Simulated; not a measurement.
# P3Cr2Cu, PBE0: a self-consistent calculation at fixed positions

Program: an electronic-structure code (development build), plane waves with its own PAW datasets. The cell is a known structure type with other elements put in, at an estimated volume. It was generated, and needn't be a real material.

## Input

Lengths are in Å, energies in eV and positions fractional. Keys for the starting density, mixing and convergence are left out.

```yaml
crystal:
  lattice:
    - [3.491607, 0.0, 0.0]
    - [0.0, 3.491607, 0.0]
    - [0.0, 0.0, 7.692339]
  atoms:
    - { symbol: P, position: [0.0, 0.5, 0.3835] }
    - { symbol: P, position: [0.5, 0.0, 0.6165] }
    - { symbol: Cr, position: [0.0, 0.5, 0.7315], spin: 3.0 }
    - { symbol: Cr, position: [0.5, 0.0, 0.2685], spin: 3.0 }
    - { symbol: P, position: [0.5, 0.5, 0.0] }
    - { symbol: Cu, position: [0.0, 0.0, 0.0], spin: 1.0 }
kpoints:
  mp_grid: { grid: [3, 3, 1], shift: [0, 0, 0] }
magnetization:
  spin_polarized: true
scf:
  occupations: { method: fermi_dirac }
  lower_state_search: full
hamiltonian:
  pseudopotentials: { kind: paw }
  xc: pbe0
basis:
  ecutwfc: 420
```

## Result

- Free energy: -15646.7208 eV per cell, -2607.7868 eV per atom (its zero depends on the PAW datasets)
- Energy extrapolated to zero smearing: -15646.7201 eV per cell
- Valence electrons: 62
- Spin: collinear
- Total spin moment of the cell: about 0.0 μB

Electrons near each atom are the smooth valence density's integral over a sphere (radii in Å: P 1.39, Cr 1.40, Cu 1.40). The spheres may overlap, only waves up to 11 Å⁻¹ are summed, and the values aren't ionic charges. The spin moments are the program's own, from other spheres that don't overlap.

| Atom | Electrons | Spin moment, μB |
|---|---|---|
| P 1 | 4.36 | -0.18 |
| P 2 | 4.36 | 0.18 |
| Cr 3 | 13.16 | -3.19 |
| Cr 4 | 13.16 | 3.19 |
| P 5 | 4.58 | 0.00 |
| Cu 6 | 18.67 | 0.00 |

Long-wave Fourier components of the smooth valence density, as its integral over the cell times exp(-iG·r), in electrons:

| h k l | d, Å | Re | Im |
|---|---|---|---|
| 0 0 1 | 7.692 | 13.0 | 0.00 |
| 0 0 2 | 3.846 | -1.74 | 0.00 |
| 0 1 0 | 3.492 | 13.1 | 0.00 |
| 1 0 0 | 3.492 | 13.1 | 0.00 |
| 0 1 1 | 3.179 | 13.0 | -16.6 |
| 0 1 -1 | 3.179 | 13.0 | 16.6 |
| 1 0 1 | 3.179 | 13.0 | 16.6 |
| 1 0 -1 | 3.179 | 13.0 | -16.6 |
| 0 1 2 | 2.585 | 12.4 | 1.63 |
| 0 1 -2 | 2.585 | 12.4 | -1.63 |
| 1 0 2 | 2.585 | 12.4 | -1.63 |
| 1 0 -2 | 2.585 | 12.4 | 1.63 |
| 0 0 3 | 2.564 | 21.8 | 0.00 |
| 1 1 0 | 2.469 | -3.93 | 0.00 |

This state isn't known to be the ground state.
